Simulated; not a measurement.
# Si15C16, PBE: a self-consistent calculation at fixed positions

Program: an electronic-structure code (development build), plane waves with its own PAW datasets. The cell is a crystal's, with a point defect. It was generated, and needn't be a real material. It carries a charge of -1 e.

## Input

Lengths are in Å, energies in eV and positions fractional. Keys for the starting density, mixing and convergence are left out.

```yaml
crystal:
  lattice:
    - [-4.40987491, 4.40987491, 4.40987491]
    - [4.40987491, -4.40987491, 4.40987491]
    - [4.40987491, 4.40987491, -4.40987491]
  atoms:
    - { symbol: Si, position: [0.0, 0.25, 0.75] }
    - { symbol: Si, position: [0.0, 0.5, 0.5] }
    - { symbol: Si, position: [0.0, 0.75, 0.25] }
    - { symbol: Si, position: [0.25, 0.0, 0.75] }
    - { symbol: Si, position: [0.25, 0.25, 0.5] }
    - { symbol: Si, position: [0.25, 0.5, 0.25] }
    - { symbol: Si, position: [0.25, 0.75, 0.0] }
    - { symbol: Si, position: [0.5, 0.0, 0.5] }
    - { symbol: Si, position: [0.5, 0.25, 0.25] }
    - { symbol: Si, position: [0.5, 0.5, 0.0] }
    - { symbol: Si, position: [0.5, 0.75, 0.75] }
    - { symbol: Si, position: [0.75, 0.0, 0.25] }
    - { symbol: Si, position: [0.75, 0.25, 0.0] }
    - { symbol: Si, position: [0.75, 0.5, 0.75] }
    - { symbol: Si, position: [0.75, 0.75, 0.5] }
    - { symbol: C, position: [0.25, 0.25, 0.25], spin: 0.75 }
    - { symbol: C, position: [0.25, 0.5, 0.0] }
    - { symbol: C, position: [0.25, 0.75, 0.75] }
    - { symbol: C, position: [0.25, 0.0, 0.5] }
    - { symbol: C, position: [0.5, 0.25, 0.0] }
    - { symbol: C, position: [0.5, 0.5, 0.75] }
    - { symbol: C, position: [0.5, 0.75, 0.5] }
    - { symbol: C, position: [0.5, 0.0, 0.25] }
    - { symbol: C, position: [0.75, 0.25, 0.75] }
    - { symbol: C, position: [0.75, 0.5, 0.5] }
    - { symbol: C, position: [0.75, 0.75, 0.25] }
    - { symbol: C, position: [0.75, 0.0, 0.0], spin: 0.75 }
    - { symbol: C, position: [0.0, 0.25, 0.5] }
    - { symbol: C, position: [0.0, 0.5, 0.25] }
    - { symbol: C, position: [0.0, 0.75, 0.0], spin: 0.75 }
    - { symbol: C, position: [0.0, 0.0, 0.75], spin: 0.75 }
kpoints:
  mp_grid: { grid: [3, 3, 3], shift: [0.5, 0.5, 0.5] }
magnetization:
  spin_polarized: true
scf:
  occupations: { method: fermi_dirac, width: 0.0692 }
hamiltonian:
  pseudopotentials: { kind: paw }
  xc: pbe
basis:
  ecutwfc: 420
total_charge: -1
```

## Result

- Free energy: -13541.5214 eV per cell, -436.8233 eV per atom (its zero depends on the PAW datasets)
- Energy extrapolated to zero smearing: -13541.5178 eV per cell
- Valence electrons: 125
- k-points at the start of the run: 4
- Spin: collinear
- Total spin moment of the cell: about 3.0 μB

Electrons near each atom are the smooth valence density's integral over a sphere (radii in Å: Si 1.40, C 1.06). The spheres may overlap, only waves up to 11 Å⁻¹ are summed, and the values aren't ionic charges. The spin moments are the program's own, from other spheres that don't overlap.

| Atom | Electrons | Spin moment, μB |
|---|---|---|
| Si 1 | 4.40 | 0.00 |
| Si 2 | 4.40 | 0.01 |
| Si 3 | 4.40 | 0.00 |
| Si 4 | 4.40 | 0.00 |
| Si 5 | 4.40 | 0.00 |
| Si 6 | 4.40 | 0.00 |
| Si 7 | 4.40 | 0.00 |
| Si 8 | 4.40 | 0.01 |
| Si 9 | 4.40 | 0.00 |
| Si 10 | 4.40 | 0.01 |
| Si 11 | 4.40 | 0.00 |
| Si 12 | 4.40 | 0.00 |
| Si 13 | 4.40 | 0.00 |
| Si 14 | 4.40 | 0.00 |
| Si 15 | 4.40 | 0.00 |
| C 16 | 3.90 | 0.35 |
| C 17 | 4.20 | 0.03 |
| C 18 | 4.20 | 0.03 |
| C 19 | 4.20 | 0.03 |
| C 20 | 4.20 | 0.03 |
| C 21 | 4.20 | 0.03 |
| C 22 | 4.20 | 0.03 |
| C 23 | 4.20 | 0.03 |
| C 24 | 4.20 | 0.03 |
| C 25 | 4.20 | 0.03 |
| C 26 | 4.20 | 0.03 |
| C 27 | 3.90 | 0.35 |
| C 28 | 4.20 | 0.03 |
| C 29 | 4.20 | 0.03 |
| C 30 | 3.90 | 0.35 |
| C 31 | 3.90 | 0.35 |

Long-wave Fourier components of the smooth valence density, as the integral over the cell of the density times exp(-iG·r), in electrons:

| h k l | d, Å | Re | Im |
|---|---|---|---|
| 0 0 1 | 6.237 | -2.83 | 0.00 |
| 0 1 0 | 6.237 | -2.83 | 0.00 |
| 0 1 -1 | 6.237 | -2.83 | 0.00 |
| 1 0 0 | 6.237 | -2.83 | 0.00 |
| 1 0 -1 | 6.237 | -2.83 | 0.00 |
| 1 -1 0 | 6.237 | -2.83 | 0.00 |
| 1 1 -1 | 4.410 | -2.10 | 0.00 |
| 1 -1 1 | 4.410 | -2.10 | 0.00 |
| 1 -1 -1 | 4.410 | -2.10 | 0.00 |
| 0 2 -1 | 3.601 | -1.54 | 0.05 |
| 1 1 0 | 3.601 | -1.54 | -0.05 |
| 1 1 -2 | 3.601 | -1.54 | -0.05 |
| 2 0 -1 | 3.601 | -1.54 | 0.05 |
| 0 1 1 | 3.601 | -1.54 | -0.05 |

This state isn't known to be the ground state.
